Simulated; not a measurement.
# Au2In4Yb2, PBE: a self-consistent calculation at fixed positions

Program: an electronic-structure code (development build), plane waves with its own PAW datasets. The cell is strained, with displaced atoms. It was generated, and needn't be a real material.

## Input

Lengths are in Å, energies in eV and positions fractional. Keys for the starting density, mixing and convergence are left out.

```yaml
crystal:
  lattice:
    - [4.665547, 0.010973, 0.029408]
    - [2.319819, -5.352834, 0.045013]
    - [-0.048715, 0.042529, -7.615583]
  atoms:
    - { symbol: Au, position: [0.788449, 0.48577, 0.75663] }
    - { symbol: Au, position: [0.215902, 0.599271, 0.265934] }
    - { symbol: In, position: [0.373796, 0.271068, 0.915081] }
    - { symbol: In, position: [0.66677, 0.710847, 0.452818] }
    - { symbol: In, position: [0.663373, 0.697351, 0.067333] }
    - { symbol: In, position: [0.370889, 0.235658, 0.567065] }
    - { symbol: Yb, position: [0.101832, 0.830839, 0.749217] }
    - { symbol: Yb, position: [0.976446, 0.175007, 0.222557] }
kpoints:
  mp_grid: { grid: [4, 4, 3], shift: [0.0, 0.5, 0.0] }
magnetization:
  spin_polarized: false
scf:
  occupations: { method: fermi_dirac }
  lower_state_search: "off"
hamiltonian:
  pseudopotentials: { kind: paw }
  xc: pbe
basis:
  ecutwfc: 420
```

## Result

- Free energy: -76283.0518 eV per cell, -9535.3815 eV per atom (its zero depends on the PAW datasets)
- Energy extrapolated to zero smearing: -76282.9314 eV per cell
- Valence electrons: 138
- k-points at the start of the run: 24
- Spin: not polarised

Electrons near each atom are the smooth valence density's integral over a sphere (radii in Å: Au 1.40, In 1.40, Yb 1.40). The spheres may overlap, only waves up to 11 Å⁻¹ are summed, and the values aren't ionic charges.

| Atom | Electrons |
|---|---|
| Au 1 | 18.03 |
| Au 2 | 17.90 |
| In 3 | 11.57 |
| In 4 | 11.61 |
| In 5 | 11.59 |
| In 6 | 11.54 |
| Yb 7 | 22.02 |
| Yb 8 | 22.00 |

Long-wave Fourier components of the smooth valence density, as its integral over the cell times exp(-iG·r), in electrons:

| h k l | d, Å | Re | Im |
|---|---|---|---|
| 0 0 1 | 7.615 | 1.56 | 2.93 |
| 0 1 0 | 5.358 | -16.2 | 6.90 |
| 0 1 -1 | 4.405 | 8.24 | -3.80 |
| 0 1 1 | 4.359 | -9.19 | -4.45 |
| 1 0 0 | 4.285 | 18.1 | -6.11 |
| 1 1 0 | 4.270 | 5.82 | -9.37 |
| 0 0 2 | 3.807 | -39.6 | -3.09 |
| 1 1 -1 | 3.750 | 10.2 | -0.99 |
| 1 0 -1 | 3.746 | 5.09 | 7.76 |
| 1 0 1 | 3.723 | 1.21 | -2.89 |
| 1 1 1 | 3.699 | -2.85 | -6.45 |
| 0 1 -2 | 3.120 | 7.03 | 1.97 |
| 0 1 2 | 3.087 | -0.97 | -10.4 |
| 1 1 -2 | 2.865 | -30.8 | 6.15 |

This state isn't known to be the ground state.
